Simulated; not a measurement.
# FeC2N2Se2, r2SCAN +U: a self-consistent calculation at fixed positions

Program: an electronic-structure code (development build), plane waves with its own PAW datasets. The cell is a known structure type with other elements put in, at an estimated volume. It was generated, and needn't be a real material.

## Input

Lengths are in Å, energies in eV and positions fractional. Keys for the starting density, mixing and convergence are left out.

```yaml
crystal:
  lattice:
    - [0.0, 3.888013, 0.0]
    - [5.522392, -1.944007, 0.0]
    - [1.662796, 0.0, -6.189204]
  atoms:
    - { symbol: Fe, position: [0.0, 0.0, 0.0] }
    - { symbol: C, position: [0.75861, 0.51722, 0.778] }
    - { symbol: C, position: [0.24139, 0.48278, 0.222] }
    - { symbol: "N", position: [0.85963, 0.71926, 0.82342] }
    - { symbol: "N", position: [0.14037, 0.28074, 0.17658] }
    - { symbol: Se, position: [0.6103, 0.2206, 0.7332] }
    - { symbol: Se, position: [0.3897, 0.7794, 0.2668] }
kpoints:
  mp_grid: { grid: [5, 4, 3], shift: [0.5, 0.5, 0.0] }
magnetization:
  spin_polarized: true
scf:
  occupations: { method: methfessel_paxton, width: 0.0231 }
hamiltonian:
  pseudopotentials: { kind: paw }
  xc: r2scan
  hubbard:
    projectors: all-electron-ortho-atomic
    sites: [{ species: Fe, l: d, u_eff: 2.15 }]
    double_counting: amf
basis:
  ecutwfc: 500
```

## Result

- Free energy: -16713.9567 eV per cell, -2387.7081 eV per atom (its zero depends on the PAW datasets)
- Energy extrapolated to zero smearing: -16713.9567 eV per cell
- Valence electrons: 66
- k-points at the start of the run: 30
- Spin: collinear
- Total spin moment of the cell: about 0.0 μB

Electrons near each atom are the smooth valence density's integral over a sphere (radii in Å: Fe 1.40, C 1.06, N 1.02, Se 1.40). The spheres may overlap, only waves up to 11 Å⁻¹ are summed, and the values aren't ionic charges. The spin moments are the program's own, from other spheres that don't overlap.

| Atom | Electrons | Spin moment, μB |
|---|---|---|
| Fe 1 | 15.18 | 0.01 |
| C 2 | 4.59 | 0.00 |
| C 3 | 4.59 | 0.00 |
| N 4 | 5.20 | 0.00 |
| N 5 | 5.20 | 0.00 |
| Se 6 | 15.42 | 0.00 |
| Se 7 | 15.42 | 0.00 |

Eigenvalues of the Hubbard occupation matrices (spin up; spin down):

- Fe 1 3d: 0.13 0.13 0.98 0.99 0.99; 0.12 0.13 0.98 0.98 0.99

Long-wave Fourier components of the smooth valence density, as its integral over the cell times exp(-iG·r), in electrons:

| h k l | d, Å | Re | Im |
|---|---|---|---|
| 0 0 1 | 6.189 | 16.7 | 0.00 |
| 0 1 0 | 5.333 | 11.0 | 0.00 |
| 0 1 1 | 4.686 | 29.2 | 0.00 |
| 1 0 0 | 3.653 | -1.00 | 0.00 |
| 1 -1 0 | 3.653 | -0.99 | 0.00 |
| 0 1 -1 | 3.604 | -5.96 | 0.00 |
| 1 0 1 | 3.276 | -8.49 | 0.00 |
| 1 -1 -1 | 3.276 | -8.46 | 0.00 |
| 0 0 2 | 3.095 | -18.4 | 0.00 |
| 0 1 2 | 3.041 | 2.46 | 0.00 |
| 1 0 -1 | 3.030 | 37.9 | 0.00 |
| 1 -1 1 | 3.030 | 37.9 | 0.00 |
| 0 2 1 | 2.719 | 21.3 | 0.00 |
| 0 2 0 | 2.667 | -10.3 | 0.00 |

This state isn't known to be the ground state.
